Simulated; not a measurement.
# Ti2O4, r2SCAN +U with spin-orbit coupling: a self-consistent calculation at fixed positions

Program: an electronic-structure code (development build), plane waves with its own PAW datasets. The cell is strained, with displaced atoms. It was generated, and needn't be a real material.

## Input

Lengths are in Å, energies in eV and positions fractional. Keys for the starting density, mixing and convergence are left out.

```yaml
crystal:
  lattice:
    - [-1.91895659, 1.93067235, 4.86478289]
    - [2.01474857, -1.93522804, 4.90466872]
    - [1.84347167, 1.85974312, -4.86659367]
  atoms:
    - { symbol: Ti, position: [0.99344521, 0.00019423, 0.98988336], spin: 1, spin_axis: [0.33358, 0.33652, -0.88061] }
    - { symbol: Ti, position: [0.75666882, 0.24906305, 0.50403723], spin: 1, spin_axis: [0.33358, 0.33652, -0.88061] }
    - { symbol: O, position: [0.19285968, 0.18405084, 0.01709855] }
    - { symbol: O, position: [0.93678192, 0.43100849, 0.51530597] }
    - { symbol: O, position: [0.58351362, 0.07369824, 0.5125295] }
    - { symbol: O, position: [0.8386691, 0.82785336, 0.0198713] }
kpoints:
  mp_grid: { grid: [5, 5, 7], shift: [0.5, 0.5, 0.0] }
magnetization:
  noncollinear: true
  spin_orbit: true
scf:
  occupations: { method: fermi_dirac }
hamiltonian:
  pseudopotentials: { kind: paw_fr }
  xc: r2scan
  hubbard:
    projectors: all-electron-ortho-atomic
    sites: [{ species: Ti, l: d, u_eff: 5.56 }]
basis:
  ecutwfc: 500
```

## Result

- Free energy: -7278.5414 eV per cell, -1213.0902 eV per atom (its zero depends on the PAW datasets)
- Energy extrapolated to zero smearing: -7278.5414 eV per cell
- Valence electrons: 48
- k-points at the start of the run: 175
- Spin: spinor wavefunctions, with every site's spin moment under 0.01 μB

Electrons near each atom are the smooth valence density's integral over a sphere (radii in Å: Ti 1.40, O 0.95). The spheres may overlap, only waves up to 11 Å⁻¹ are summed, and the values aren't ionic charges.

| Atom | Electrons |
|---|---|
| Ti 1 | 12.37 |
| Ti 2 | 12.48 |
| O 3 | 5.94 |
| O 4 | 5.93 |
| O 5 | 5.95 |
| O 6 | 5.92 |

Eigenvalues of the Hubbard occupation matrices (spin and orbital together):

- Ti 1 3d: 0.09 0.09 0.17 0.17 0.17 0.17 0.24 0.24 0.34 0.34
- Ti 2 3d: 0.09 0.09 0.16 0.16 0.18 0.18 0.24 0.24 0.34 0.34

Long-wave Fourier components of the smooth valence density, as its integral over the cell times exp(-iG·r), in electrons:

| h k l | d, Å | Re | Im |
|---|---|---|---|
| 1 1 -1 | 4.884 | -0.16 | 0.09 |
| 0 1 0 | 3.611 | 12.4 | -12.5 |
| 1 0 -1 | 3.562 | 12.2 | -12.5 |
| 0 1 -1 | 3.532 | 11.5 | 12.1 |
| 1 0 0 | 3.531 | 12.9 | 12.2 |
| 1 -1 0 | 2.757 | -0.01 | 0.51 |
| 0 0 1 | 2.650 | -0.04 | 0.32 |
| 1 2 -1 | 2.512 | -1.83 | -1.54 |
| 1 2 -2 | 2.470 | -2.32 | 0.83 |
| 2 1 -1 | 2.469 | -1.63 | 2.86 |
| 2 1 -2 | 2.464 | -1.37 | -2.09 |
| 2 2 -2 | 2.442 | 7.85 | -0.36 |
| 0 2 -1 | 2.416 | 2.14 | -0.65 |
| 2 0 -1 | 2.386 | 2.38 | 0.34 |

This state isn't known to be the ground state.
